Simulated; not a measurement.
# Y4Cl4, PBE: a self-consistent calculation at fixed positions

Program: an electronic-structure code (development build), plane waves with its own PAW datasets. The cell is a slab in vacuum. It was generated, and needn't be a real material.

## Input

Lengths are in Å, energies in eV and positions fractional. Keys for the starting density, mixing and convergence are left out.

```yaml
crystal:
  lattice:
    - [4.128269, 0.0, 0.0]
    - [-1.659591, -8.937843, 0.0]
    - [0.0, 0.0, 16.228943]
  atoms:
    - { symbol: "Y", position: [0.789229, 0.711273, 0.173165] }
    - { symbol: "Y", position: [0.336241, 0.742246, 0.396705] }
    - { symbol: "Y", position: [0.683741, 0.347915, 0.047701] }
    - { symbol: "Y", position: [0.147521, 0.374826, 0.277498] }
    - { symbol: Cl, position: [0.087721, 0.182555, 0.124661] }
    - { symbol: Cl, position: [0.517099, 0.210256, 0.366461] }
    - { symbol: Cl, position: [0.41794, 0.845117, 0.078236] }
    - { symbol: Cl, position: [0.862874, 0.914217, 0.302387] }
kpoints:
  mp_grid: { grid: [5, 2, 1], shift: [0.0, 0.5, 0.0] }
magnetization:
  spin_polarized: false
scf:
  occupations: { method: fermi_dirac }
  lower_state_search: "off"
hamiltonian:
  pseudopotentials: { kind: paw }
  xc: pbe
basis:
  ecutwfc: 420
```

## Result

- Free energy: -19719.3512 eV per cell, -2464.9189 eV per atom (its zero depends on the PAW datasets)
- Energy extrapolated to zero smearing: -19719.1665 eV per cell
- Valence electrons: 72
- k-points at the start of the run: 5
- Spin: not polarised

Electrons near each atom are the smooth valence density's integral over a sphere (radii in Å: Y 1.40, Cl 1.28). The spheres may overlap, only waves up to 11 Å⁻¹ are summed, and the values aren't ionic charges.

| Atom | Electrons |
|---|---|
| Y 1 | 8.67 |
| Y 2 | 8.64 |
| Y 3 | 8.67 |
| Y 4 | 8.62 |
| Cl 5 | 6.20 |
| Cl 6 | 6.18 |
| Cl 7 | 6.20 |
| Cl 8 | 6.20 |

Long-wave Fourier components of the smooth valence density, as its integral over the cell times exp(-iG·r), in electrons:

| h k l | d, Å | Re | Im |
|---|---|---|---|
| 0 0 1 | 16.229 | 8.88 | -49.1 |
| 0 1 0 | 8.938 | -2.06 | 0.90 |
| 0 0 2 | 8.114 | -6.33 | -2.30 |
| 0 1 1 | 7.829 | -0.65 | -4.84 |
| 0 1 -1 | 7.829 | -4.47 | -6.58 |
| 0 1 2 | 6.008 | -0.25 | -0.22 |
| 0 1 -2 | 6.008 | 1.42 | -3.20 |
| 0 0 3 | 5.410 | 9.96 | -15.8 |
| 0 1 3 | 4.628 | 2.20 | -12.6 |
| 0 1 -3 | 4.628 | -2.14 | -4.89 |
| 0 2 0 | 4.469 | -23.3 | 12.9 |
| 0 2 1 | 4.309 | 6.20 | 20.7 |
| 0 2 -1 | 4.309 | -8.53 | -8.53 |
| 1 0 0 | 4.059 | -2.38 | 0.86 |

This state isn't known to be the ground state.
